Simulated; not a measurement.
# Nb4B8Co4, r2SCAN: a self-consistent calculation at fixed positions

Program: an electronic-structure code (development build), plane waves with its own PAW datasets. The cell is a slab in vacuum. It was generated, and needn't be a real material.

## Input

Lengths are in Å, energies in eV and positions fractional. Keys for the starting density, mixing and convergence are left out.

```yaml
crystal:
  lattice:
    - [7.022527, 0.0, 0.0]
    - [-0.432112, -8.475791, 0.0]
    - [0.0, 0.0, 19.55352077]
  atoms:
    - { symbol: Nb, position: [0.205049, 0.130632, 0.47248267] }
    - { symbol: Nb, position: [0.483536, 0.641224, 0.50976446] }
    - { symbol: Nb, position: [0.80451, 0.367534, 0.53706213] }
    - { symbol: Nb, position: [0.875107, 0.851317, 0.43470432] }
    - { symbol: B, position: [0.208653, 0.803702, 0.46785532] }
    - { symbol: B, position: [0.441262, 0.303923, 0.51016533] }
    - { symbol: B, position: [0.81674, 0.67852, 0.54488967] }
    - { symbol: B, position: [0.864913, 0.203729, 0.44577576] }
    - { symbol: B, position: [0.273197, 0.396531, 0.45767078] }
    - { symbol: B, position: [0.390659, 0.895664, 0.52747362] }
    - { symbol: B, position: [0.879282, 0.088222, 0.52740204] }
    - { symbol: B, position: [0.792111, 0.600069, 0.45710338] }
    - { symbol: Co, position: [0.082216, 0.603614, 0.49293464] }
    - { symbol: Co, position: [0.596557, 0.124691, 0.49234163] }
    - { symbol: Co, position: [0.64995, 0.872618, 0.56529568] }
    - { symbol: Co, position: [0.178628, 0.364375, 0.56351888] }
kpoints:
  mp_grid: { grid: [3, 2, 1], shift: [0.5, 0.0, 0.0] }
magnetization:
  spin_polarized: false
scf:
  occupations: { method: fermi_dirac, width: 0.024 }
  lower_state_search: "off"
hamiltonian:
  pseudopotentials: { kind: paw }
  xc: r2scan
efield:
  axis: 3
  dipole_correction: true
basis:
  ecutwfc: 500
```

## Result

- Free energy: -40011.7153 eV per cell, -2500.7322 eV per atom (its zero depends on the PAW datasets)
- Energy extrapolated to zero smearing: -40011.7019 eV per cell
- Valence electrons: 144
- k-points at the start of the run: 4
- Spin: not polarised

Electrons near each atom are the smooth valence density's integral over a sphere (radii in Å: Nb 1.40, B 1.15, Co 1.39). The spheres may overlap, only waves up to 11 Å⁻¹ are summed, and the values aren't ionic charges.

| Atom | Electrons |
|---|---|
| Nb 1 | 11.16 |
| Nb 2 | 11.13 |
| Nb 3 | 11.15 |
| Nb 4 | 11.05 |
| B 5 | 2.70 |
| B 6 | 2.91 |
| B 7 | 2.66 |
| B 8 | 2.55 |
| B 9 | 2.64 |
| B 10 | 2.68 |
| B 11 | 2.59 |
| B 12 | 2.77 |
| Co 13 | 16.85 |
| Co 14 | 16.90 |
| Co 15 | 16.70 |
| Co 16 | 16.46 |

Long-wave Fourier components of the smooth valence density, as the integral over the cell of the density times exp(-iG·r), in electrons:

| h k l | d, Å | Re | Im |
|---|---|---|---|
| 0 0 1 | 19.553 | -137 | 7.04 |
| 0 0 2 | 9.777 | 118 | -12.8 |
| 0 1 0 | 8.476 | -1.58 | -0.90 |
| 0 1 1 | 7.777 | 4.52 | -3.32 |
| 0 1 -1 | 7.777 | -0.54 | 5.96 |
| 1 0 0 | 7.013 | 3.21 | 7.15 |
| 1 0 1 | 6.602 | -3.50 | -11.4 |
| 1 0 -1 | 6.602 | -1.45 | -1.10 |
| 0 0 3 | 6.518 | -90.8 | 16.0 |
| 0 1 2 | 6.404 | -7.58 | 6.07 |
| 0 1 -2 | 6.404 | 1.38 | -10.9 |
| 1 0 2 | 5.699 | 2.68 | 12.9 |
| 1 0 -2 | 5.699 | -1.72 | -5.40 |
| 1 -1 0 | 5.544 | -5.62 | 21.5 |

This state isn't known to be the ground state. Spin polarisation was switched off, and a magnetic state may lie much lower.
